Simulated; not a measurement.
# NpPd3, a composed functional: a self-consistent calculation at fixed positions

Program: an electronic-structure code (development build), plane waves with its own PAW datasets. The cell matches entry 1537923 of the Crystallography Open Database, at 1.030 times its volume per atom.

## Input

Lengths are in Å, energies in eV and positions fractional. Keys for the starting density, mixing and convergence are left out.

```yaml
crystal:
  lattice:
    - [4.10925617, 0.0, 0.0]
    - [0.0, 4.10925617, 0.0]
    - [0.0, 0.0, 4.10925617]
  atoms:
    - { symbol: Np, position: [0.0, 0.0, 0.0] }
    - { symbol: Pd, position: [0.0, 0.5, 0.5] }
    - { symbol: Pd, position: [0.5, 0.0, 0.5] }
    - { symbol: Pd, position: [0.5, 0.5, 0.0] }
kpoints:
  mp_grid: { grid: [5, 5, 5], shift: [0.5, 0.5, 0.5] }
magnetization:
  spin_polarized: false
scf:
  occupations: { method: fermi_dirac }
  lower_state_search: standard
hamiltonian:
  pseudopotentials: { kind: paw }
  xc: { exchange: r2scan, correlation: pbe }
basis:
  ecutwfc: 500
```

## Result

- Free energy: -35526.6107 eV per cell, -8881.6527 eV per atom (its zero depends on the PAW datasets)
- Energy extrapolated to zero smearing: -35526.4485 eV per cell
- Valence electrons: 69
- k-points at the start of the run: 63 (the crystal's symmetry wasn't imposed)
- Spin: not polarised

Electrons near each atom are the smooth valence density's integral over a sphere (radii in Å: Np 1.40, Pd 1.40). The spheres may overlap, only waves up to 11 Å⁻¹ are summed, and the values aren't ionic charges.

| Atom | Electrons |
|---|---|
| Np 1 | 12.18 |
| Pd 2 | 17.43 |
| Pd 3 | 17.43 |
| Pd 4 | 17.43 |

Long-wave Fourier components of the smooth valence density, as the integral over the cell of the density times exp(-iG·r), in electrons:

| h k l | d, Å | Re | Im |
|---|---|---|---|
| 0 0 1 | 4.109 | -4.92 | 0.00 |
| 0 1 0 | 4.109 | -4.92 | 0.00 |
| 1 0 0 | 4.109 | -4.92 | 0.00 |
| 0 1 1 | 2.906 | -5.18 | 0.00 |
| 0 1 -1 | 2.906 | -5.18 | 0.00 |
| 1 0 1 | 2.906 | -5.18 | 0.00 |
| 1 0 -1 | 2.906 | -5.18 | 0.00 |
| 1 1 0 | 2.906 | -5.18 | 0.00 |
| 1 -1 0 | 2.906 | -5.18 | 0.00 |
| 1 1 1 | 2.373 | 32.2 | 0.00 |
| 1 1 -1 | 2.373 | 32.2 | 0.00 |
| 1 -1 1 | 2.373 | 32.2 | 0.00 |
| 1 -1 -1 | 2.373 | 32.2 | 0.00 |
| 0 0 2 | 2.055 | 26.2 | 0.00 |

This state isn't known to be the ground state.
